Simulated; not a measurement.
# CsHgCl3, r2SCAN: a self-consistent calculation at fixed positions

Program: an electronic-structure code (development build), plane waves with its own PAW datasets. The cell is a known structure type with other elements put in, then strained and with its atoms displaced. It was generated, and needn't be a real material.

## Input

Lengths are in Å, energies in eV and positions fractional. Keys for the starting density, mixing and convergence are left out.

```yaml
crystal:
  lattice:
    - [5.180146, 0.128159, 0.00719]
    - [0.128159, 5.50486, -0.146311]
    - [0.00719, -0.146311, 5.368328]
  atoms:
    - { symbol: Cs, position: [0.968001, 0.990579, 0.991981] }
    - { symbol: Hg, position: [0.511892, 0.481748, 0.470148] }
    - { symbol: Cl, position: [0.037609, 0.489347, 0.549654] }
    - { symbol: Cl, position: [0.503942, 0.989518, 0.528671] }
    - { symbol: Cl, position: [0.509615, 0.490121, 0.977036] }
kpoints:
  mp_grid: { grid: [4, 4, 4], shift: [0.0, 0.0, 0.0] }
magnetization:
  spin_polarized: false
scf:
  occupations: { method: fermi_dirac }
  lower_state_search: "off"
hamiltonian:
  pseudopotentials: { kind: paw }
  xc: r2scan
basis:
  ecutwfc: 500
```

## Result

- Free energy: -22771.2134 eV per cell, -4554.2427 eV per atom (its zero depends on the PAW datasets)
- Energy extrapolated to zero smearing: -22771.2089 eV per cell
- Valence electrons: 50
- k-points at the start of the run: 36
- Spin: not polarised

Electrons near each atom are the smooth valence density's integral over a sphere (radii in Å: Cs 1.40, Hg 1.40, Cl 1.28). The spheres may overlap, only waves up to 11 Å⁻¹ are summed, and the values aren't ionic charges.

| Atom | Electrons |
|---|---|
| Cs 1 | 6.68 |
| Hg 2 | 18.39 |
| Cl 3 | 6.22 |
| Cl 4 | 6.19 |
| Cl 5 | 6.20 |

Long-wave Fourier components of the smooth valence density, as its integral over the cell times exp(-iG·r), in electrons:

| h k l | d, Å | Re | Im |
|---|---|---|---|
| 0 1 0 | 5.494 | -16.4 | -1.93 |
| 0 0 1 | 5.362 | -15.9 | 0.78 |
| 1 0 0 | 5.176 | -16.6 | 1.59 |
| 0 1 -1 | 3.945 | 14.4 | -0.09 |
| 1 1 0 | 3.861 | 14.4 | 2.34 |
| 0 1 1 | 3.738 | 13.4 | 3.28 |
| 1 0 1 | 3.733 | 14.5 | 3.77 |
| 1 0 -1 | 3.716 | 13.6 | -1.83 |
| 1 -1 0 | 3.680 | 13.9 | -0.90 |
| 1 1 -1 | 3.186 | 1.66 | 3.45 |
| 1 -1 1 | 3.092 | 0.54 | -2.41 |
| 1 1 1 | 3.083 | 1.06 | -3.61 |
| 1 -1 -1 | 2.980 | 1.68 | 4.27 |
| 0 2 0 | 2.747 | 22.8 | 4.11 |

This state isn't known to be the ground state.
